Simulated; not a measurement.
# VF6Cs2Tl, PBE +U: a self-consistent calculation at fixed positions

Program: an electronic-structure code (development build), plane waves with its own PAW datasets. The cell matches entry 1534151 of the Crystallography Open Database, at 0.997 times its volume per atom.

## Input

Lengths are in Å, energies in eV and positions fractional. Keys for the starting density, mixing and convergence are left out.

```yaml
crystal:
  lattice:
    - [0.0, 4.61218447, 4.61218447]
    - [4.61218447, 0.0, 4.61218447]
    - [4.61218447, 4.61218447, 0.0]
  symmetry: { detect: false, time_reversal: true }
  atoms:
    - { symbol: V, position: [0.0, 0.0, 0.0], spin: 2.0 }
    - { symbol: F, position: [0.79, 0.21, 0.21] }
    - { symbol: F, position: [0.21, 0.79, 0.21] }
    - { symbol: F, position: [0.21, 0.79, 0.79] }
    - { symbol: F, position: [0.79, 0.21, 0.79] }
    - { symbol: F, position: [0.21, 0.21, 0.79] }
    - { symbol: F, position: [0.79, 0.79, 0.21] }
    - { symbol: Cs, position: [0.25, 0.25, 0.25] }
    - { symbol: Cs, position: [0.75, 0.75, 0.75] }
    - { symbol: Tl, position: [0.5, 0.5, 0.5] }
kpoints:
  mp_grid: { grid: [4, 4, 4], shift: [0.0, 0.0, 0.0] }
magnetization:
  spin_polarized: true
scf:
  occupations: { method: methfessel_paxton, width: 0.0914 }
  lower_state_search: "off"
hamiltonian:
  pseudopotentials: { kind: paw }
  xc: pbe
  hubbard:
    projectors: all-electron-ortho-atomic
    sites: [{ l: d, u_eff: 3.15, site: 0 }]
total_charge: 1
basis:
  ecutwfc: 420
```

## Result

- Free energy: -30562.1198 eV per cell, -3056.2120 eV per atom (its zero depends on the PAW datasets)
- Energy extrapolated to zero smearing: -30562.1198 eV per cell
- Valence electrons: 85
- k-points at the start of the run: 36
- Spin: collinear
- Total spin moment of the cell: about 1.0 μB

Electrons near each atom are the smooth valence density's integral over a sphere (radii in Å: V 1.40, F 0.96, Cs 1.40, Tl 1.40). The spheres may overlap, only waves up to 11 Å⁻¹ are summed, and the values aren't ionic charges. The spin moments are the program's own, from other spheres that don't overlap.

| Atom | Electrons | Spin moment, μB |
|---|---|---|
| V 1 | 12.74 | 0.84 |
| F 2 | 6.67 | -0.01 |
| F 3 | 6.67 | -0.01 |
| F 4 | 6.67 | -0.01 |
| F 5 | 6.67 | -0.01 |
| F 6 | 6.67 | -0.01 |
| F 7 | 6.67 | -0.01 |
| Cs 8 | 6.67 | 0.00 |
| Cs 9 | 6.67 | 0.00 |
| Tl 10 | 11.11 | 0.00 |

Eigenvalues of the Hubbard occupation matrices (spin up; spin down):

- V 1 3d: 0.17 0.17 0.31 0.31 0.99; 0.10 0.14 0.14 0.27 0.27

Long-wave Fourier components of the smooth valence density, as its integral over the cell times exp(-iG·r), in electrons:

| h k l | d, Å | Re | Im |
|---|---|---|---|
| 0 0 1 | 5.326 | 10.2 | 0.00 |
| 0 1 0 | 5.326 | 10.2 | 0.00 |
| 1 0 0 | 5.326 | 10.1 | 0.00 |
| 1 1 1 | 5.326 | 10.2 | 0.00 |
| 0 1 1 | 4.612 | 23.1 | 0.00 |
| 1 0 1 | 4.612 | 23.1 | 0.00 |
| 1 1 0 | 4.612 | 23.1 | 0.00 |
| 0 1 -1 | 3.261 | 14.4 | 0.00 |
| 1 0 -1 | 3.261 | 14.3 | 0.00 |
| 1 1 2 | 3.261 | 14.4 | 0.00 |
| 1 -1 0 | 3.261 | 14.3 | 0.00 |
| 1 2 1 | 3.261 | 14.4 | 0.00 |
| 2 1 1 | 3.261 | 14.3 | 0.00 |
| 0 1 2 | 2.781 | -0.78 | 0.00 |

This state isn't known to be the ground state.
